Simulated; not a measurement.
# GeBI4, r2SCAN: a self-consistent calculation at fixed positions

Program: an electronic-structure code (development build), plane waves with its own PAW datasets. The cell is a known structure type with other elements put in, at an estimated volume. It was generated, and needn't be a real material.

## Input

Lengths are in Å, energies in eV and positions fractional. Keys for the starting density, mixing and convergence are left out.

```yaml
crystal:
  lattice:
    - [0.0, 6.661751, 0.0]
    - [6.661751, 0.0, 0.0]
    - [3.330876, 3.330876, -5.077755]
  atoms:
    - { symbol: Ge, position: [0.0, 0.0, 0.0] }
    - { symbol: B, position: [0.75, 0.25, 0.5] }
    - { symbol: I, position: [0.4, 0.3, 0.72] }
    - { symbol: I, position: [0.7, 0.12, 0.28] }
    - { symbol: I, position: [0.88, 0.98, 0.72] }
    - { symbol: I, position: [0.02, 0.6, 0.28] }
kpoints:
  mp_grid: { grid: [3, 3, 4], shift: [0.5, 0.5, 0.0] }
magnetization:
  spin_polarized: false
scf:
  occupations: { method: fermi_dirac, width: 0.0129 }
  lower_state_search: "off"
hamiltonian:
  pseudopotentials: { kind: paw }
  xc: r2scan
basis:
  ecutwfc: 500
```

## Result

- Free energy: -34566.9405 eV per cell, -5761.1567 eV per atom (its zero depends on the PAW datasets)
- Energy extrapolated to zero smearing: -34566.9388 eV per cell
- Valence electrons: 85
- k-points at the start of the run: 19
- Spin: not polarised

Electrons near each atom are the smooth valence density's integral over a sphere (radii in Å: Ge 1.40, B 1.15, I 1.40). The spheres may overlap, only waves up to 11 Å⁻¹ are summed, and the values aren't ionic charges.

| Atom | Electrons |
|---|---|
| Ge 1 | 13.29 |
| B 2 | 2.84 |
| I 3 | 15.25 |
| I 4 | 15.25 |
| I 5 | 15.25 |
| I 6 | 15.25 |

Long-wave Fourier components of the smooth valence density, as its integral over the cell times exp(-iG·r), in electrons:

| h k l | d, Å | Re | Im |
|---|---|---|---|
| 0 1 0 | 5.570 | 20.8 | -15.5 |
| 0 1 1 | 5.570 | 20.8 | 15.5 |
| 1 0 0 | 5.570 | 20.8 | 15.5 |
| 1 0 1 | 5.570 | 20.8 | -15.5 |
| 0 0 1 | 5.078 | -0.61 | 0.00 |
| 1 1 1 | 4.711 | 7.83 | 0.00 |
| 1 -1 0 | 4.711 | 7.83 | 0.00 |
| 1 1 0 | 3.453 | 12.2 | 37.3 |
| 1 1 2 | 3.453 | 12.2 | -37.3 |
| 1 -1 1 | 3.453 | 12.2 | 37.3 |
| 1 -1 -1 | 3.453 | 12.2 | -37.3 |
| 0 2 1 | 3.331 | -19.4 | 0.00 |
| 2 0 1 | 3.331 | -19.4 | 0.00 |
| 0 1 2 | 3.018 | 1.24 | 4.63 |

This state isn't known to be the ground state.
